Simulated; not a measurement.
# S8Ge2Hg2Cu4, PBEsol: a self-consistent calculation at fixed positions

Program: an electronic-structure code (development build), plane waves with its own PAW datasets. The cell is a slab in vacuum. It was generated, and needn't be a real material.

## Input

Lengths are in Å, energies in eV and positions fractional. Keys for the starting density, mixing and convergence are left out.

```yaml
crystal:
  lattice:
    - [5.137558, 0.0, 0.0]
    - [2.456719, -6.123236, 0.0]
    - [0.0, 0.0, 22.691701]
  atoms:
    - { symbol: S, position: [0.362781, 0.870465, 0.057466] }
    - { symbol: S, position: [0.201836, 0.220042, 0.290971] }
    - { symbol: S, position: [0.609595, 0.318088, 0.007261] }
    - { symbol: S, position: [0.468671, 0.659274, 0.227596] }
    - { symbol: S, position: [0.751456, 0.036216, 0.176581] }
    - { symbol: S, position: [0.533254, 0.418471, 0.387018] }
    - { symbol: S, position: [0.112951, 0.449876, 0.114923] }
    - { symbol: S, position: [0.86603, 0.874181, 0.33019] }
    - { symbol: Ge, position: [0.449838, 0.17407, 0.094417] }
    - { symbol: Ge, position: [0.312629, 0.510603, 0.302508] }
    - { symbol: Hg, position: [0.832707, 0.36802, 0.206066] }
    - { symbol: Hg, position: [0.669729, 0.786838, 0.423343] }
    - { symbol: Cu, position: [0.676627, 0.582593, 0.035937] }
    - { symbol: Cu, position: [0.568594, 0.951111, 0.266466] }
    - { symbol: Cu, position: [0.11109, 0.764201, 0.14062] }
    - { symbol: Cu, position: [0.949982, 0.186152, 0.372954] }
kpoints:
  mp_grid: { grid: [4, 3, 1], shift: [0.0, 0.0, 0.0] }
magnetization:
  spin_polarized: false
scf:
  occupations: { method: fermi_dirac }
  lower_state_search: "off"
hamiltonian:
  pseudopotentials: { kind: paw }
  xc: pbesol
basis:
  ecutwfc: 420
```

## Result

- Free energy: -69276.1572 eV per cell, -4329.7598 eV per atom (its zero depends on the PAW datasets)
- Energy extrapolated to zero smearing: -69276.0182 eV per cell
- Valence electrons: 192
- k-points at the start of the run: 7
- Spin: not polarised

Electrons near each atom are the smooth valence density's integral over a sphere (radii in Å: S 1.32, Ge 1.40, Hg 1.40, Cu 1.40). The spheres may overlap, only waves up to 11 Å⁻¹ are summed, and the values aren't ionic charges.

| Atom | Electrons |
|---|---|
| S 1 | 5.41 |
| S 2 | 5.53 |
| S 3 | 5.34 |
| S 4 | 5.59 |
| S 5 | 5.42 |
| S 6 | 5.38 |
| S 7 | 5.58 |
| S 8 | 5.45 |
| Ge 9 | 13.21 |
| Ge 10 | 13.16 |
| Hg 11 | 18.83 |
| Hg 12 | 18.49 |
| Cu 13 | 18.94 |
| Cu 14 | 19.14 |
| Cu 15 | 18.70 |
| Cu 16 | 18.55 |

Long-wave Fourier components of the smooth valence density, as its integral over the cell times exp(-iG·r), in electrons:

| h k l | d, Å | Re | Im |
|---|---|---|---|
| 0 0 1 | 22.692 | 20.7 | -132 |
| 0 0 2 | 11.346 | -21.8 | -5.19 |
| 0 0 3 | 7.564 | 18.4 | -30.6 |
| 0 1 0 | 6.123 | -5.64 | 6.18 |
| 0 1 1 | 5.912 | -18.3 | -0.68 |
| 0 1 -1 | 5.912 | -16.9 | 3.62 |
| 0 0 4 | 5.673 | -11.6 | -10.4 |
| 0 1 2 | 5.389 | -2.75 | 22.5 |
| 0 1 -2 | 5.389 | -17.2 | 1.38 |
| 1 0 0 | 4.768 | -16.5 | 30.6 |
| 0 1 3 | 4.759 | 4.38 | -11.5 |
| 0 1 -3 | 4.759 | -16.0 | -12.1 |
| 1 1 0 | 4.706 | -4.06 | -12.8 |
| 1 0 1 | 4.666 | 3.51 | -2.85 |

This state isn't known to be the ground state.
